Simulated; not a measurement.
# Ba2Cd, PBE: a self-consistent calculation at fixed positions

Program: an electronic-structure code (development build), plane waves with its own PAW datasets. The cell is a known structure type with other elements put in, at an estimated volume. It was generated, and needn't be a real material.

## Input

Lengths are in Å, energies in eV and positions fractional. Keys for the starting density, mixing and convergence are left out.

```yaml
crystal:
  lattice:
    - [0.0, 4.230898, 0.0]
    - [4.230898, 0.0, 0.0]
    - [2.115449, 2.115449, -7.650874]
  atoms:
    - { symbol: Ba, position: [0.37, 0.37, 0.26] }
    - { symbol: Ba, position: [0.63, 0.63, 0.74] }
    - { symbol: Cd, position: [0.0, 0.0, 0.0] }
kpoints:
  mp_grid: { grid: [5, 5, 3], shift: [0.0, 0.0, 0.0] }
magnetization:
  spin_polarized: false
scf:
  occupations: { method: gaussian, width: 0.0386 }
  lower_state_search: "off"
hamiltonian:
  pseudopotentials: { kind: paw }
  xc: pbe
basis:
  ecutwfc: 420
```

## Result

- Free energy: -20154.2301 eV per cell, -6718.0767 eV per atom (its zero depends on the PAW datasets)
- Energy extrapolated to zero smearing: -20154.2277 eV per cell
- Valence electrons: 40
- k-points at the start of the run: 24
- Spin: not polarised

Electrons near each atom are the smooth valence density's integral over a sphere (radii in Å: Ba 1.40, Cd 1.40). The spheres may overlap, only waves up to 11 Å⁻¹ are summed, and the values aren't ionic charges.

| Atom | Electrons |
|---|---|
| Ba 1 | 7.35 |
| Ba 2 | 7.35 |
| Cd 3 | 18.73 |

Long-wave Fourier components of the smooth valence density, as its integral over the cell times exp(-iG·r), in electrons:

| h k l | d, Å | Re | Im |
|---|---|---|---|
| 0 0 1 | 7.651 | 17.7 | 0.00 |
| 0 1 0 | 4.078 | 8.77 | 0.00 |
| 0 1 1 | 4.078 | 8.77 | 0.00 |
| 1 0 0 | 4.078 | 8.77 | 0.00 |
| 1 0 1 | 4.078 | 8.77 | 0.00 |
| 0 0 2 | 3.825 | 5.81 | 0.00 |
| 0 1 2 | 3.256 | 20.1 | 0.00 |
| 0 1 -1 | 3.256 | 20.1 | 0.00 |
| 1 0 2 | 3.256 | 20.1 | 0.00 |
| 1 0 -1 | 3.256 | 20.1 | 0.00 |
| 1 1 1 | 2.992 | 20.2 | 0.00 |
| 1 -1 0 | 2.992 | 20.2 | 0.00 |
| 1 1 0 | 2.786 | 12.2 | 0.00 |
| 1 1 2 | 2.786 | 12.2 | 0.00 |

This state isn't known to be the ground state.
